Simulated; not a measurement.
# TbGe2Co2, r2SCAN: a self-consistent calculation at fixed positions

Program: an electronic-structure code (development build), plane waves with its own PAW datasets. The cell is a known structure type with other elements put in, at an estimated volume. It was generated, and needn't be a real material.

## Input

Lengths are in Å, energies in eV and positions fractional. Keys for the starting density, mixing and convergence are left out.

```yaml
crystal:
  lattice:
    - [0.0, 4.05286286, 0.0]
    - [4.05286286, 0.0, 0.0]
    - [2.02643192, 2.02643192, -4.84010263]
  atoms:
    - { symbol: Tb, position: [0.0, 0.0, 0.0] }
    - { symbol: Ge, position: [0.385, 0.385, 0.23] }
    - { symbol: Ge, position: [0.615, 0.615, 0.77] }
    - { symbol: Co, position: [0.75, 0.25, 0.5] }
    - { symbol: Co, position: [0.25, 0.75, 0.5] }
kpoints:
  mp_grid: { grid: [5, 5, 4], shift: [0.5, 0.5, 0.5] }
magnetization:
  spin_polarized: false
scf:
  occupations: { method: fermi_dirac }
hamiltonian:
  pseudopotentials: { kind: paw }
  xc: r2scan
basis:
  ecutwfc: 500
```

## Result

- Free energy: -28822.1978 eV per cell, -5764.4396 eV per atom (its zero depends on the PAW datasets)
- Energy extrapolated to zero smearing: -28822.1185 eV per cell
- Valence electrons: 81
- k-points at the start of the run: 50 (the crystal's symmetry wasn't imposed)
- Spin: not polarised

Electrons near each atom are the smooth valence density's integral over a sphere (radii in Å: Tb 1.40, Ge 1.40, Co 1.39). The spheres may overlap, only waves up to 11 Å⁻¹ are summed, and the values aren't ionic charges.

| Atom | Electrons |
|---|---|
| Tb 1 | 16.88 |
| Ge 2 | 13.40 |
| Ge 3 | 13.40 |
| Co 4 | 16.66 |
| Co 5 | 16.66 |

Long-wave Fourier components of the smooth valence density, as its integral over the cell times exp(-iG·r), in electrons:

| h k l | d, Å | Re | Im |
|---|---|---|---|
| 0 0 1 | 4.840 | -11.9 | 0.00 |
| 0 1 1 | 3.738 | -2.84 | 0.00 |
| 1 0 1 | 3.738 | -2.84 | 0.00 |
| 0 1 0 | 3.738 | -2.84 | 0.00 |
| 1 0 0 | 3.738 | -2.84 | 0.00 |
| 1 -1 0 | 2.866 | 5.33 | 0.00 |
| 1 1 1 | 2.866 | 5.33 | 0.00 |
| 0 1 2 | 2.524 | 19.7 | 0.00 |
| 1 0 2 | 2.524 | 19.7 | 0.00 |
| 0 1 -1 | 2.524 | 19.7 | 0.00 |
| 1 0 -1 | 2.524 | 19.7 | 0.00 |
| 1 1 2 | 2.466 | 34.4 | 0.00 |
| 1 -1 1 | 2.466 | 34.4 | 0.00 |
| 1 -1 -1 | 2.466 | 34.4 | 0.00 |

This state isn't known to be the ground state.
